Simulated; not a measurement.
# Ga2Ge2Li2, PBEsol: a self-consistent calculation at fixed positions

Program: an electronic-structure code (development build), plane waves with its own PAW datasets. The cell is a known structure type with other elements put in, at an estimated volume, with no exact symmetry. It was generated, and needn't be a real material.

## Input

Lengths are in Å, energies in eV and positions fractional. Keys for the starting density, mixing and convergence are left out.

```yaml
crystal:
  lattice:
    - [4.14416377, 0.00033347, -0.00381464]
    - [-2.07179245, 3.58113884, 0.00616972]
    - [-0.00619743, 0.00799738, 6.74374101]
  atoms:
    - { symbol: Ga, position: [0.343184, 0.670653, 0.061457] }
    - { symbol: Ga, position: [0.66697, 0.357488, 0.554226] }
    - { symbol: Ge, position: [0.32372, 0.678766, 0.441105] }
    - { symbol: Ge, position: [0.65387, 0.345221, 0.941682] }
    - { symbol: Li, position: [0.989495, 0.986647, 0.258628] }
    - { symbol: Li, position: [0.004307, 0.012942, 0.763589] }
kpoints:
  mp_grid: { grid: [5, 5, 3], shift: [0.0, 0.5, 0.0] }
magnetization:
  spin_polarized: false
scf:
  occupations: { method: fermi_dirac }
  lower_state_search: "off"
hamiltonian:
  pseudopotentials: { kind: paw }
  xc: pbesol
basis:
  ecutwfc: 420
```

## Result

- Free energy: -16401.1017 eV per cell, -2733.5169 eV per atom (its zero depends on the PAW datasets)
- Energy extrapolated to zero smearing: -16401.0922 eV per cell
- Valence electrons: 60
- k-points at the start of the run: 38
- Spin: not polarised

Electrons near each atom are the smooth valence density's integral over a sphere (radii in Å: Ga 1.40, Ge 1.40, Li 1.40). The spheres may overlap, only waves up to 11 Å⁻¹ are summed, and the values aren't ionic charges.

| Atom | Electrons |
|---|---|
| Ga 1 | 12.25 |
| Ga 2 | 12.24 |
| Ge 3 | 13.17 |
| Ge 4 | 13.14 |
| Li 5 | 2.78 |
| Li 6 | 2.77 |

Long-wave Fourier components of the smooth valence density, as the integral over the cell of the density times exp(-iG·r), in electrons:

| h k l | d, Å | Re | Im |
|---|---|---|---|
| 0 0 1 | 6.744 | -0.09 | -0.55 |
| 1 0 0 | 3.587 | -17.2 | -0.36 |
| 1 -1 0 | 3.587 | -14.6 | -1.94 |
| 0 1 0 | 3.581 | -17.5 | 1.79 |
| 0 0 2 | 3.372 | 25.9 | 1.64 |
| 1 -1 -1 | 3.170 | -10.5 | -1.64 |
| 1 0 -1 | 3.168 | 10.2 | 1.18 |
| 1 0 1 | 3.167 | -13.1 | 1.12 |
| 0 1 1 | 3.166 | 12.3 | -2.38 |
| 1 -1 1 | 3.163 | 13.7 | 1.23 |
| 0 1 -1 | 3.160 | -11.9 | -0.92 |
| 1 -1 -2 | 2.460 | -15.3 | -1.08 |
| 0 1 2 | 2.458 | -15.6 | 1.24 |
| 1 0 -2 | 2.457 | -16.1 | -0.16 |

This state isn't known to be the ground state.
